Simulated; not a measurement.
# Li3Sb, PBE: a self-consistent calculation at fixed positions

Program: an electronic-structure code (development build), plane waves with its own PAW datasets. The cell is strained, with displaced atoms. It was generated, and needn't be a real material.

## Input

Lengths are in Å, energies in eV and positions fractional. Keys for the starting density, mixing and convergence are left out.

```yaml
crystal:
  lattice:
    - [0.101423, 3.343846, 3.406342]
    - [3.154467, 0.175843, 3.331922]
    - [3.390273, 3.505231, -0.059963]
  atoms:
    - { symbol: Li, position: [0.513385, 0.449231, 0.481468] }
    - { symbol: Li, position: [0.235831, 0.252286, 0.250083] }
    - { symbol: Li, position: [0.723502, 0.776388, 0.711707] }
    - { symbol: Sb, position: [0.007369, 0.962821, 0.02524] }
kpoints:
  mp_grid: { grid: [5, 5, 5], shift: [0.0, 0.0, 0.0] }
magnetization:
  spin_polarized: false
scf:
  occupations: { method: gaussian, width: 0.0761 }
  lower_state_search: "off"
hamiltonian:
  pseudopotentials: { kind: paw }
  xc: pbe
basis:
  ecutwfc: 420
```

## Result

- Free energy: -7100.7935 eV per cell, -1775.1984 eV per atom (its zero depends on the PAW datasets)
- Energy extrapolated to zero smearing: -7100.7935 eV per cell
- Valence electrons: 24
- k-points at the start of the run: 63
- Spin: not polarised

Electrons near each atom are the smooth valence density's integral over a sphere (radii in Å: Li 1.40, Sb 1.40). The spheres may overlap, only waves up to 11 Å⁻¹ are summed, and the values aren't ionic charges.

| Atom | Electrons |
|---|---|
| Li 1 | 2.50 |
| Li 2 | 2.75 |
| Li 3 | 2.72 |
| Sb 4 | 13.21 |

Long-wave Fourier components of the smooth valence density, as its integral over the cell times exp(-iG·r), in electrons:

| h k l | d, Å | Re | Im |
|---|---|---|---|
| 0 0 1 | 4.008 | 8.29 | -2.08 |
| 1 1 1 | 3.912 | 9.25 | -0.37 |
| 1 0 0 | 3.747 | 8.34 | -0.34 |
| 0 1 0 | 3.636 | 8.42 | 1.72 |
| 1 1 0 | 3.397 | 7.59 | 2.15 |
| 1 0 1 | 3.323 | 7.63 | -2.87 |
| 0 1 1 | 3.207 | 7.22 | 1.40 |
| 1 1 2 | 2.436 | 11.7 | 0.70 |
| 2 1 1 | 2.384 | 11.7 | 1.22 |
| 1 0 -1 | 2.381 | 11.8 | 0.48 |
| 0 1 -1 | 2.367 | 11.1 | 2.33 |
| 1 2 1 | 2.286 | 10.9 | 2.95 |
| 1 -1 0 | 2.198 | 10.6 | -1.72 |
| 1 1 -1 | 2.074 | 4.61 | 1.83 |

This state isn't known to be the ground state.
